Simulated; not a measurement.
# In2Te4Li2, a composed functional: a self-consistent calculation at fixed positions

Program: an electronic-structure code (development build), plane waves with its own PAW datasets. The cell is a known structure type with other elements put in, at an estimated volume, with no exact symmetry. It was generated, and needn't be a real material.

## Input

Lengths are in Å, energies in eV and positions fractional. Keys for the starting density, mixing and convergence are left out.

```yaml
crystal:
  lattice:
    - [-3.98547089, 3.9490252, 3.4370044]
    - [3.97742543, -3.97487526, 3.45753183]
    - [4.00807319, 3.99747756, -3.46680773]
  atoms:
    - { symbol: In, position: [0.764142, 0.274511, 0.498426] }
    - { symbol: In, position: [0.237289, 0.750206, 0.508495] }
    - { symbol: Te, position: [0.673318, 0.175508, 0.826891] }
    - { symbol: Te, position: [0.166549, 0.317034, 0.496149] }
    - { symbol: Te, position: [0.325567, 0.82817, 0.155747] }
    - { symbol: Te, position: [0.83715, 0.686153, 0.526842] }
    - { symbol: Li, position: [0.256959, 0.253292, 0.002304] }
    - { symbol: Li, position: [0.727274, 0.734639, 0.997882] }
kpoints:
  mp_grid: { grid: [4, 4, 3], shift: [0.0, 0.5, 0.0] }
magnetization:
  spin_polarized: false
scf:
  occupations: { method: methfessel_paxton, width: 0.1024 }
  lower_state_search: "off"
hamiltonian:
  pseudopotentials: { kind: paw }
  xc: { exchange: { rpbe: 0.56, b88: 0.44 }, correlation: pbe }
basis:
  ecutwfc: 420
```

## Result

- Free energy: -39611.2865 eV per cell, -4951.4108 eV per atom (its zero depends on the PAW datasets)
- Energy extrapolated to zero smearing: -39611.2865 eV per cell
- Valence electrons: 96
- k-points at the start of the run: 24
- Spin: not polarised

Electrons near each atom are the smooth valence density's integral over a sphere (radii in Å: In 1.40, Te 1.40, Li 1.40). The spheres may overlap, only waves up to 11 Å⁻¹ are summed, and the values aren't ionic charges.

| Atom | Electrons |
|---|---|
| In 1 | 11.88 |
| In 2 | 11.78 |
| Te 3 | 14.30 |
| Te 4 | 14.30 |
| Te 5 | 14.23 |
| Te 6 | 14.37 |
| Li 7 | 2.25 |
| Li 8 | 2.25 |

Long-wave Fourier components of the smooth valence density, as the integral over the cell of the density times exp(-iG·r), in electrons:

| h k l | d, Å | Re | Im |
|---|---|---|---|
| 0 0 1 | 5.649 | -29.9 | 3.15 |
| 1 -1 0 | 5.617 | -28.1 | -1.94 |
| 0 1 -1 | 5.227 | 1.00 | 1.59 |
| 1 0 -1 | 5.224 | -0.11 | -1.45 |
| 0 1 0 | 5.213 | -0.23 | 0.07 |
| 1 0 0 | 5.188 | 2.65 | -0.23 |
| 1 -1 -1 | 3.993 | -4.67 | 1.18 |
| 1 -1 1 | 3.973 | -0.99 | 1.01 |
| 1 1 -1 | 3.447 | 22.1 | 0.40 |
| 1 0 -2 | 3.181 | 28.4 | -1.10 |
| 0 1 -2 | 3.177 | -33.1 | 0.96 |
| 0 1 1 | 3.167 | 26.3 | 0.25 |
| 1 -2 0 | 3.165 | -27.5 | -0.26 |
| 1 -2 1 | 3.163 | 28.3 | -0.63 |

This state isn't known to be the ground state.
